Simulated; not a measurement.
# Ge2Tl2O8, r2SCAN: a self-consistent calculation at fixed positions

Program: an electronic-structure code (development build), plane waves with its own PAW datasets. The cell is a slab in vacuum. It was generated, and needn't be a real material.

## Input

Lengths are in Å, energies in eV and positions fractional. Keys for the starting density, mixing and convergence are left out.

```yaml
crystal:
  lattice:
    - [4.907173, 0.0, 0.0]
    - [-1.774101, -4.677116, 0.0]
    - [0.0, 0.0, 18.650356]
  atoms:
    - { symbol: Ge, position: [0.701855, 0.384489, 0.235371] }
    - { symbol: Ge, position: [0.366399, 0.638743, 0.036446] }
    - { symbol: Tl, position: [0.082211, 0.035972, 0.334431] }
    - { symbol: Tl, position: [0.032585, 0.018622, 0.13786] }
    - { symbol: O, position: [0.816031, 0.733134, 0.235675] }
    - { symbol: O, position: [0.252236, 0.297214, 0.037251] }
    - { symbol: O, position: [0.710619, 0.760586, 0.038521] }
    - { symbol: O, position: [0.356913, 0.266151, 0.233029] }
    - { symbol: O, position: [0.819863, 0.269188, 0.305302] }
    - { symbol: O, position: [0.266412, 0.764494, 0.107725] }
    - { symbol: O, position: [0.336722, 0.799183, 0.362405] }
    - { symbol: O, position: [0.793793, 0.269676, 0.161182] }
kpoints:
  mp_grid: { grid: [4, 4, 1], shift: [0.5, 0.5, 0.0] }
magnetization:
  spin_polarized: false
scf:
  occupations: { method: methfessel_paxton, width: 0.1183 }
  lower_state_search: "off"
hamiltonian:
  pseudopotentials: { kind: paw }
  xc: r2scan
basis:
  ecutwfc: 500
```

## Result

- Free energy: -36054.5174 eV per cell, -3004.5431 eV per atom (its zero depends on the PAW datasets)
- Energy extrapolated to zero smearing: -36054.5102 eV per cell
- Valence electrons: 102
- k-points at the start of the run: 8
- Spin: not polarised

Electrons near each atom are the smooth valence density's integral over a sphere (radii in Å: Ge 1.40, Tl 1.40, O 0.95). The spheres may overlap, only waves up to 11 Å⁻¹ are summed, and the values aren't ionic charges.

| Atom | Electrons |
|---|---|
| Ge 1 | 17.10 |
| Ge 2 | 15.99 |
| Tl 3 | 11.21 |
| Tl 4 | 11.24 |
| O 5 | 5.81 |
| O 6 | 5.76 |
| O 7 | 5.77 |
| O 8 | 5.86 |
| O 9 | 5.82 |
| O 10 | 5.81 |
| O 11 | 5.35 |
| O 12 | 5.83 |

Long-wave Fourier components of the smooth valence density, as its integral over the cell times exp(-iG·r), in electrons:

| h k l | d, Å | Re | Im |
|---|---|---|---|
| 0 0 1 | 18.650 | 31.2 | -71.2 |
| 0 0 2 | 9.325 | -16.7 | -18.8 |
| 0 0 3 | 6.217 | 14.6 | -4.06 |
| 0 1 0 | 4.677 | 1.33 | -2.17 |
| 0 0 4 | 4.663 | 7.64 | -19.7 |
| 1 0 0 | 4.588 | 4.26 | -3.38 |
| 0 1 1 | 4.537 | -18.8 | 4.05 |
| 0 1 -1 | 4.537 | 1.81 | 11.7 |
| 1 0 1 | 4.455 | 0.31 | -14.4 |
| 1 0 -1 | 4.455 | -12.1 | 2.01 |
| 0 1 2 | 4.181 | -1.29 | 28.0 |
| 0 1 -2 | 4.181 | -5.23 | 16.9 |
| 1 0 2 | 4.117 | -9.45 | -21.1 |
| 1 0 -2 | 4.117 | -11.7 | -23.1 |

This state isn't known to be the ground state.
